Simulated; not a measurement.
# AsSc, r2SCAN: a self-consistent calculation at fixed positions

Program: an electronic-structure code (development build), plane waves with its own PAW datasets. The cell is strained, with displaced atoms. It was generated, and needn't be a real material.

## Input

Lengths are in Å, energies in eV and positions fractional. Keys for the starting density, mixing and convergence are left out.

```yaml
crystal:
  lattice:
    - [-0.000556, 2.775853, 2.778653]
    - [2.782906, -0.00172, 2.779817]
    - [2.785621, 2.779731, -0.004434]
  atoms:
    - { symbol: As, position: [0.473339, 0.480501, 0.557118] }
    - { symbol: Sc, position: [0.087641, 0.99288, 0.984479] }
kpoints:
  mp_grid: { grid: [6, 6, 6], shift: [0.5, 0.5, 0.5] }
magnetization:
  spin_polarized: false
scf:
  occupations: { method: fermi_dirac, width: 0.1402 }
  lower_state_search: "off"
hamiltonian:
  pseudopotentials: { kind: paw }
  xc: r2scan
basis:
  ecutwfc: 500
```

## Result

- Free energy: -7007.9505 eV per cell, -3503.9753 eV per atom (its zero depends on the PAW datasets)
- Energy extrapolated to zero smearing: -7007.9479 eV per cell
- Valence electrons: 26
- k-points at the start of the run: 108
- Spin: not polarised

Electrons near each atom are the smooth valence density's integral over a sphere (radii in Å: As 1.40, Sc 1.40). The spheres may overlap, only waves up to 11 Å⁻¹ are summed, and the values aren't ionic charges.

| Atom | Electrons |
|---|---|
| As 1 | 14.35 |
| Sc 2 | 9.54 |

Long-wave Fourier components of the smooth valence density, as the integral over the cell of the density times exp(-iG·r), in electrons:

| h k l | d, Å | Re | Im |
|---|---|---|---|
| 0 0 1 | 3.216 | -3.35 | 4.42 |
| 0 1 0 | 3.212 | -3.92 | -1.01 |
| 1 0 0 | 3.210 | -4.83 | -5.30 |
| 1 1 1 | 3.209 | -4.52 | -1.92 |
| 0 1 1 | 2.784 | 15.2 | -1.43 |
| 1 1 0 | 2.781 | 14.3 | -0.07 |
| 1 0 1 | 2.779 | 14.7 | -4.39 |
| 1 0 -1 | 1.969 | 9.21 | 1.11 |
| 0 1 -1 | 1.968 | 10.1 | 3.03 |
| 1 1 2 | 1.968 | 10.1 | -4.12 |
| 1 2 1 | 1.967 | 10.6 | -1.02 |
| 1 -1 0 | 1.966 | 10.3 | -1.92 |
| 2 1 1 | 1.964 | 9.21 | -2.55 |
| 0 1 2 | 1.680 | -1.80 | 4.01 |

This state isn't known to be the ground state.
